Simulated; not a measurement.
# Cl8Pa2, r2SCAN: a self-consistent calculation at fixed positions

Program: an electronic-structure code (development build), plane waves with its own PAW datasets. The cell is a known structure type with other elements put in, at an estimated volume, with no exact symmetry. It was generated, and needn't be a real material.

## Input

Lengths are in Å, energies in eV and positions fractional. Keys for the starting density, mixing and convergence are left out.

```yaml
crystal:
  lattice:
    - [-4.23303537, 4.20178659, 3.78696099]
    - [4.1717214, -4.20946286, 3.72689969]
    - [4.23232242, 4.2087499, -3.79555648]
  atoms:
    - { symbol: Cl, position: [0.37288, 0.804348, 0.57651] }
    - { symbol: Cl, position: [0.802366, 0.747234, 0.439628] }
    - { symbol: Cl, position: [0.741907, 0.805448, 0.943837] }
    - { symbol: Cl, position: [0.794704, 0.33951, 0.043069] }
    - { symbol: Cl, position: [0.652756, 0.216303, 0.442011] }
    - { symbol: Cl, position: [0.204368, 0.644663, 0.94175] }
    - { symbol: Cl, position: [0.237929, 0.175881, 0.040231] }
    - { symbol: Cl, position: [0.186879, 0.264382, 0.543526] }
    - { symbol: Pa, position: [0.109222, 0.86501, 0.238158] }
    - { symbol: Pa, position: [0.856958, 0.105971, 0.744147] }
kpoints:
  mp_grid: { grid: [3, 3, 3], shift: [0.0, 0.5, 0.0] }
magnetization:
  spin_polarized: false
scf:
  occupations: { method: fermi_dirac }
  lower_state_search: "off"
hamiltonian:
  pseudopotentials: { kind: paw }
  xc: r2scan
basis:
  ecutwfc: 500
```

## Result

- Free energy: -36004.5049 eV per cell, -3600.4505 eV per atom (its zero depends on the PAW datasets)
- Energy extrapolated to zero smearing: -36004.2657 eV per cell
- Valence electrons: 82
- k-points at the start of the run: 14
- Spin: not polarised

Electrons near each atom are the smooth valence density's integral over a sphere (radii in Å: Cl 1.28, Pa 1.40). The spheres may overlap, only waves up to 11 Å⁻¹ are summed, and the values aren't ionic charges.

| Atom | Electrons |
|---|---|
| Cl 1 | 6.26 |
| Cl 2 | 6.30 |
| Cl 3 | 6.31 |
| Cl 4 | 6.30 |
| Cl 5 | 6.24 |
| Cl 6 | 6.25 |
| Cl 7 | 6.29 |
| Cl 8 | 6.24 |
| Pa 9 | 9.57 |
| Pa 10 | 9.63 |

Long-wave Fourier components of the smooth valence density, as its integral over the cell times exp(-iG·r), in electrons:

| h k l | d, Å | Re | Im |
|---|---|---|---|
| 1 -1 0 | 5.945 | 0.08 | 1.54 |
| 0 0 1 | 5.944 | 0.85 | 1.18 |
| 1 0 -1 | 5.647 | 12.2 | 0.77 |
| 0 1 -1 | 5.609 | -9.53 | -0.04 |
| 1 0 0 | 5.597 | 12.9 | 2.08 |
| 0 1 0 | 5.556 | 13.6 | 0.89 |
| 1 -1 1 | 4.205 | -19.8 | -2.36 |
| 1 -1 -1 | 4.202 | 18.8 | 0.01 |
| 1 1 -1 | 3.756 | 1.10 | -0.06 |
| 1 0 -2 | 3.382 | 2.54 | -0.37 |
| 2 -1 -1 | 3.380 | -2.32 | 0.14 |
| 0 1 -2 | 3.375 | -1.26 | -1.01 |
| 2 -1 0 | 3.370 | 2.54 | -1.32 |
| 1 -2 1 | 3.356 | 0.31 | 0.13 |

This state isn't known to be the ground state.
